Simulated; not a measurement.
# Pt4Al4Ca4, RPBE: a self-consistent calculation at fixed positions

Program: an electronic-structure code (development build), plane waves with its own PAW datasets. The cell matches entry 2230981 of the Crystallography Open Database, at 0.986 times its volume per atom.

## Input

Lengths are in Å, energies in eV and positions fractional. Keys for the starting density, mixing and convergence are left out.

```yaml
crystal:
  lattice:
    - [7.124129, 0.0, 0.0]
    - [0.0, 4.264963, 0.0]
    - [0.0, 0.0, 7.716803]
  atoms:
    - { symbol: Pt, position: [0.78928, 0.25, 0.38355] }
    - { symbol: Pt, position: [0.71072, 0.75, 0.88355] }
    - { symbol: Pt, position: [0.28928, 0.25, 0.11645] }
    - { symbol: Pt, position: [0.21072, 0.75, 0.61645] }
    - { symbol: Al, position: [0.1446, 0.25, 0.4346] }
    - { symbol: Al, position: [0.3554, 0.75, 0.9346] }
    - { symbol: Al, position: [0.6446, 0.25, 0.0654] }
    - { symbol: Al, position: [0.8554, 0.75, 0.5654] }
    - { symbol: Ca, position: [0.4796, 0.75, 0.3234] }
    - { symbol: Ca, position: [0.0204, 0.25, 0.8234] }
    - { symbol: Ca, position: [0.9796, 0.75, 0.1766] }
    - { symbol: Ca, position: [0.5204, 0.25, 0.6766] }
kpoints:
  mp_grid: { grid: [3, 4, 3], shift: [0.0, 0.0, 0.0] }
magnetization:
  spin_polarized: false
scf:
  occupations: { method: fermi_dirac, width: 0.0175 }
  lower_state_search: "off"
hamiltonian:
  pseudopotentials: { kind: paw }
  xc: rpbe
basis:
  ecutwfc: 420
```

## Result

- Free energy: -59604.7126 eV per cell, -4967.0594 eV per atom (its zero depends on the PAW datasets)
- Energy extrapolated to zero smearing: -59604.7082 eV per cell
- Valence electrons: 124
- k-points at the start of the run: 12
- Spin: not polarised

Electrons near each atom are the smooth valence density's integral over a sphere (radii in Å: Pt 1.40, Al 1.40, Ca 1.40). The spheres may overlap, only waves up to 11 Å⁻¹ are summed, and the values aren't ionic charges.

| Atom | Electrons |
|---|---|
| Pt 1 | 17.12 |
| Pt 2 | 17.12 |
| Pt 3 | 17.12 |
| Pt 4 | 17.12 |
| Al 5 | 2.25 |
| Al 6 | 2.25 |
| Al 7 | 2.25 |
| Al 8 | 2.25 |
| Ca 9 | 8.56 |
| Ca 10 | 8.56 |
| Ca 11 | 8.56 |
| Ca 12 | 8.56 |

Long-wave Fourier components of the smooth valence density, as its integral over the cell times exp(-iG·r), in electrons:

| h k l | d, Å | Re | Im |
|---|---|---|---|
| 1 0 1 | 5.234 | -1.09 | 0.00 |
| 1 0 -1 | 5.234 | -1.09 | 0.00 |
| 0 0 2 | 3.858 | -7.79 | 0.00 |
| 0 1 1 | 3.733 | -12.5 | 0.00 |
| 0 1 -1 | 3.733 | 12.5 | 0.00 |
| 2 0 0 | 3.562 | -20.3 | 0.00 |
| 1 0 2 | 3.393 | -42.3 | 0.00 |
| 1 0 -2 | 3.393 | 42.3 | 0.00 |
| 1 1 1 | 3.306 | -33.4 | 0.00 |
| 1 1 -1 | 3.306 | -33.4 | 0.00 |
| 1 -1 1 | 3.306 | 33.4 | 0.00 |
| 1 -1 -1 | 3.306 | 33.4 | 0.00 |
| 2 0 1 | 3.234 | 19.1 | 0.00 |
| 2 0 -1 | 3.234 | -19.1 | 0.00 |

This state isn't known to be the ground state.
